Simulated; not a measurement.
# P2Na6, a composed functional: a self-consistent calculation at fixed positions

Program: an electronic-structure code (development build), plane waves with its own PAW datasets. The cell is a known structure type with other elements put in, at an estimated volume, with no exact symmetry. It was generated, and needn't be a real material.

## Input

Lengths are in Å, energies in eV and positions fractional. Keys for the starting density, mixing and convergence are left out.

```yaml
crystal:
  lattice:
    - [5.0472869, -0.01175322, 0.020048]
    - [-2.53382134, 4.29505765, -0.00175959]
    - [0.03539228, 0.01684773, 9.07127437]
  atoms:
    - { symbol: P, position: [0.259869, 0.690747, 0.234538] }
    - { symbol: P, position: [0.67876, 0.376264, 0.762447] }
    - { symbol: Na, position: [0.922498, 0.044925, 0.238849] }
    - { symbol: Na, position: [0.063616, 0.052384, 0.747963] }
    - { symbol: Na, position: [0.326115, 0.643486, 0.565417] }
    - { symbol: Na, position: [0.645979, 0.360052, 0.133197] }
    - { symbol: Na, position: [0.260115, 0.60933, 0.959164] }
    - { symbol: Na, position: [0.676539, 0.328378, 0.416608] }
kpoints:
  mp_grid: { grid: [4, 4, 2], shift: [0.5, 0.5, 0.5] }
magnetization:
  spin_polarized: false
scf:
  occupations: { method: fermi_dirac }
  lower_state_search: "off"
hamiltonian:
  pseudopotentials: { kind: paw }
  xc: { exchange: { rpbe: 0.38, slater: 0.62 }, correlation: pbe }
basis:
  ecutwfc: 420
```

## Result

- Free energy: -10266.9515 eV per cell, -1283.3689 eV per atom (its zero depends on the PAW datasets)
- Energy extrapolated to zero smearing: -10266.9481 eV per cell
- Valence electrons: 64
- k-points at the start of the run: 16
- Spin: not polarised

Electrons near each atom are the smooth valence density's integral over a sphere (radii in Å: P 1.39, Na 1.40). The spheres may overlap, only waves up to 11 Å⁻¹ are summed, and the values aren't ionic charges.

| Atom | Electrons |
|---|---|
| P 1 | 4.32 |
| P 2 | 4.16 |
| Na 3 | 8.36 |
| Na 4 | 8.35 |
| Na 5 | 8.24 |
| Na 6 | 8.33 |
| Na 7 | 8.35 |
| Na 8 | 8.29 |

Long-wave Fourier components of the smooth valence density, as its integral over the cell times exp(-iG·r), in electrons:

| h k l | d, Å | Re | Im |
|---|---|---|---|
| 0 0 1 | 9.071 | 0.08 | -4.91 |
| 0 0 2 | 4.535 | -7.21 | -4.22 |
| 1 -1 0 | 4.359 | -4.72 | 2.47 |
| 1 0 0 | 4.341 | 0.07 | -1.27 |
| 0 1 0 | 4.289 | -7.98 | -5.40 |
| 1 -1 1 | 3.936 | -1.76 | 5.14 |
| 1 0 1 | 3.929 | 15.4 | -0.02 |
| 1 -1 -1 | 3.921 | 4.02 | -4.51 |
| 1 0 -1 | 3.903 | -10.0 | -5.35 |
| 0 1 1 | 3.883 | -7.11 | 1.94 |
| 0 1 -1 | 3.872 | 4.56 | 0.11 |
| 1 -1 2 | 3.151 | -15.3 | 1.28 |
| 1 0 2 | 3.150 | -16.1 | -5.32 |
| 1 -1 -2 | 3.135 | -17.5 | 6.03 |

This state isn't known to be the ground state.
